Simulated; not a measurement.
# Yb2S6La2, r2SCAN: a self-consistent calculation at fixed positions

Program: an electronic-structure code (development build), plane waves with its own PAW datasets. The cell is strained, with displaced atoms. It was generated, and needn't be a real material.

## Input

Lengths are in Å, energies in eV and positions fractional. Keys for the starting density, mixing and convergence are left out.

```yaml
crystal:
  lattice:
    - [3.832667, -0.065465, -0.070888]
    - [2.02171, -6.348024, 0.087237]
    - [0.171882, 0.184799, -9.418947]
  atoms:
    - { symbol: Yb, position: [0.980871, 0.018994, 0.978164] }
    - { symbol: Yb, position: [0.95021, 0.016707, 0.502061] }
    - { symbol: S, position: [0.367598, 0.263519, 0.929486] }
    - { symbol: S, position: [0.624321, 0.73656, 0.440643] }
    - { symbol: S, position: [0.591487, 0.737471, 0.064554] }
    - { symbol: S, position: [0.434177, 0.283796, 0.544279] }
    - { symbol: S, position: [0.079938, 0.843706, 0.731868] }
    - { symbol: S, position: [0.912067, 0.162164, 0.23369] }
    - { symbol: La, position: [0.784907, 0.486005, 0.745156] }
    - { symbol: La, position: [0.289164, 0.509046, 0.255052] }
kpoints:
  mp_grid: { grid: [5, 3, 2], shift: [0.0, 0.5, 0.5] }
magnetization:
  spin_polarized: false
scf:
  occupations: { method: fermi_dirac }
  lower_state_search: standard
hamiltonian:
  pseudopotentials: { kind: paw }
  xc: r2scan
basis:
  ecutwfc: 500
```

## Result

- Free energy: -45596.2928 eV per cell, -4559.6293 eV per atom (its zero depends on the PAW datasets)
- Energy extrapolated to zero smearing: -45596.0952 eV per cell
- Valence electrons: 106
- k-points at the start of the run: 15
- Spin: not polarised

Electrons near each atom are the smooth valence density's integral over a sphere (radii in Å: Yb 1.40, S 1.32, La 1.40). The spheres may overlap, only waves up to 11 Å⁻¹ are summed, and the values aren't ionic charges.

| Atom | Electrons |
|---|---|
| Yb 1 | 22.22 |
| Yb 2 | 22.37 |
| S 3 | 5.51 |
| S 4 | 5.43 |
| S 5 | 5.36 |
| S 6 | 5.63 |
| S 7 | 5.50 |
| S 8 | 5.45 |
| La 9 | 8.11 |
| La 10 | 8.15 |

Long-wave Fourier components of the smooth valence density, as its integral over the cell times exp(-iG·r), in electrons:

| h k l | d, Å | Re | Im |
|---|---|---|---|
| 0 0 1 | 9.409 | -1.25 | 3.05 |
| 0 1 0 | 6.309 | 29.4 | -5.04 |
| 0 1 -1 | 5.340 | 0.46 | -4.11 |
| 0 1 1 | 5.146 | 1.13 | 2.09 |
| 0 0 2 | 4.704 | 29.7 | 3.88 |
| 0 1 -2 | 3.846 | 40.3 | -7.75 |
| 0 1 2 | 3.701 | 42.7 | -0.14 |
| 1 1 0 | 3.700 | 36.2 | 3.94 |
| 1 0 0 | 3.629 | 29.9 | 8.35 |
| 1 1 1 | 3.473 | 1.67 | -4.55 |
| 1 0 1 | 3.441 | -2.47 | 0.65 |
| 1 1 -1 | 3.415 | -3.06 | -5.97 |
| 1 0 -1 | 3.333 | 4.43 | -9.36 |
| 0 2 0 | 3.154 | 27.6 | -6.41 |

This state isn't known to be the ground state.
